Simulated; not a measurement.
# SnRbI6, PBE: a self-consistent calculation at fixed positions

Program: an electronic-structure code (development build), plane waves with its own PAW datasets. The cell is a crystal's, with a point defect. It was generated, and needn't be a real material.

## Input

Lengths are in Å, energies in eV and positions fractional. Keys for the starting density, mixing and convergence are left out.

```yaml
crystal:
  lattice:
    - [0.056823, 5.859825, 5.718508]
    - [5.725247, 0.17287, 5.602461]
    - [5.818349, 5.836879, 0.079769]
  atoms:
    - { symbol: Sn, position: [0.005991, 0.990734, 0.00097] }
    - { symbol: Rb, position: [0.753243, 0.746252, 0.764272] }
    - { symbol: I, position: [0.795018, 0.232015, 0.225557] }
    - { symbol: I, position: [0.238175, 0.759052, 0.233186] }
    - { symbol: I, position: [0.236204, 0.768712, 0.755065] }
    - { symbol: I, position: [0.726885, 0.275272, 0.747849] }
    - { symbol: I, position: [0.223318, 0.239216, 0.768052] }
    - { symbol: I, position: [0.754964, 0.73696, 0.270447] }
kpoints:
  mp_grid: { grid: [3, 3, 3], shift: [0.5, 0.0, 0.5] }
magnetization:
  spin_polarized: false
scf:
  occupations: { method: fermi_dirac, width: 0.1013 }
  lower_state_search: "off"
hamiltonian:
  pseudopotentials: { kind: paw }
  xc: pbe
basis:
  ecutwfc: 420
```

## Result

- Free energy: -54372.2465 eV per cell, -6796.5308 eV per atom (its zero depends on the PAW datasets)
- Energy extrapolated to zero smearing: -54372.1397 eV per cell
- Valence electrons: 125
- k-points at the start of the run: 14
- Spin: not polarised

Electrons near each atom are the smooth valence density's integral over a sphere (radii in Å: Sn 1.40, Rb 1.40, I 1.40). The spheres may overlap, only waves up to 11 Å⁻¹ are summed, and the values aren't ionic charges.

| Atom | Electrons |
|---|---|
| Sn 1 | 12.35 |
| Rb 2 | 7.43 |
| I 3 | 15.12 |
| I 4 | 15.13 |
| I 5 | 15.10 |
| I 6 | 15.04 |
| I 7 | 15.14 |
| I 8 | 15.06 |

Long-wave Fourier components of the smooth valence density, as its integral over the cell times exp(-iG·r), in electrons:

| h k l | d, Å | Re | Im |
|---|---|---|---|
| 1 1 1 | 6.708 | 17.1 | -6.87 |
| 1 0 0 | 6.623 | 19.7 | 6.32 |
| 0 0 1 | 6.583 | 16.7 | 7.37 |
| 0 1 0 | 6.444 | 13.6 | 7.94 |
| 1 0 1 | 5.758 | 33.6 | -7.22 |
| 0 1 1 | 5.742 | 34.0 | -3.32 |
| 1 1 0 | 5.618 | 33.6 | -6.68 |
| 1 1 2 | 4.120 | -9.51 | -6.96 |
| 2 1 1 | 4.092 | -9.22 | -10.7 |
| 1 0 -1 | 4.030 | -7.81 | 0.41 |
| 1 -1 0 | 4.013 | -7.83 | -4.47 |
| 1 2 1 | 4.002 | -9.24 | -2.13 |
| 0 1 -1 | 3.953 | -8.82 | -0.96 |
| 2 1 2 | 3.520 | 11.6 | 4.18 |

This state isn't known to be the ground state.
